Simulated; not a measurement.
# Sr6P2, a composed functional: a self-consistent calculation at fixed positions

Program: an electronic-structure code (development build), plane waves with its own PAW datasets. The cell is a known structure type with other elements put in, at an estimated volume. It was generated, and needn't be a real material.

## Input

Lengths are in Å, energies in eV and positions fractional. Keys for the starting density, mixing and convergence are left out.

```yaml
crystal:
  lattice:
    - [2.756121, 4.773736, 0.0]
    - [-2.756121, 4.773736, 0.0]
    - [0.0, 0.0, 9.783139]
  atoms:
    - { symbol: Sr, position: [0.0, 0.0, 0.25] }
    - { symbol: Sr, position: [0.0, 0.0, 0.75] }
    - { symbol: Sr, position: [0.3333, 0.3334, 0.58062] }
    - { symbol: Sr, position: [0.6666, 0.6667, 0.08062] }
    - { symbol: Sr, position: [0.3333, 0.3334, 0.91938] }
    - { symbol: Sr, position: [0.6667, 0.6667, 0.41938] }
    - { symbol: P, position: [0.3333, 0.3334, 0.25] }
    - { symbol: P, position: [0.6666, 0.6667, 0.75] }
kpoints:
  mp_grid: { grid: [4, 4, 2], shift: [0.0, 0.0, 0.0] }
magnetization:
  spin_polarized: false
scf:
  occupations: { method: fermi_dirac }
  lower_state_search: "off"
hamiltonian:
  pseudopotentials: { kind: paw }
  xc: { exchange: rpbe, correlation: vwn5 }
basis:
  ecutwfc: 420
```

## Result

- Free energy: -23116.6953 eV per cell, -2889.5869 eV per atom (its zero depends on the PAW datasets)
- Energy extrapolated to zero smearing: -23116.5619 eV per cell
- Valence electrons: 70
- k-points at the start of the run: 20
- Spin: not polarised

Electrons near each atom are the smooth valence density's integral over a sphere (radii in Å: Sr 1.40, P 1.39). The spheres may overlap, only waves up to 11 Å⁻¹ are summed, and the values aren't ionic charges.

| Atom | Electrons |
|---|---|
| Sr 1 | 8.10 |
| Sr 2 | 8.10 |
| Sr 3 | 8.11 |
| Sr 4 | 8.11 |
| Sr 5 | 8.11 |
| Sr 6 | 8.11 |
| P 7 | 4.37 |
| P 8 | 4.37 |

Long-wave Fourier components of the smooth valence density, as its integral over the cell times exp(-iG·r), in electrons:

| h k l | d, Å | Re | Im |
|---|---|---|---|
| 0 0 2 | 4.892 | -6.01 | 0.00 |
| 0 1 0 | 4.774 | -3.25 | 0.01 |
| 1 0 0 | 4.774 | -3.25 | 0.00 |
| 1 1 0 | 4.774 | -3.24 | 0.00 |
| 0 1 1 | 4.290 | 5.10 | 0.00 |
| 0 1 -1 | 4.290 | -5.10 | 0.00 |
| 1 0 1 | 4.290 | 5.10 | 0.00 |
| 1 0 -1 | 4.290 | -5.10 | 0.00 |
| 1 1 1 | 4.290 | -5.10 | 0.00 |
| 1 1 -1 | 4.290 | 5.10 | 0.00 |
| 0 1 2 | 3.416 | -13.6 | 0.00 |
| 0 1 -2 | 3.416 | -13.6 | 0.00 |
| 1 0 2 | 3.416 | -13.6 | 0.00 |
| 1 0 -2 | 3.416 | -13.6 | 0.00 |

This state isn't known to be the ground state.
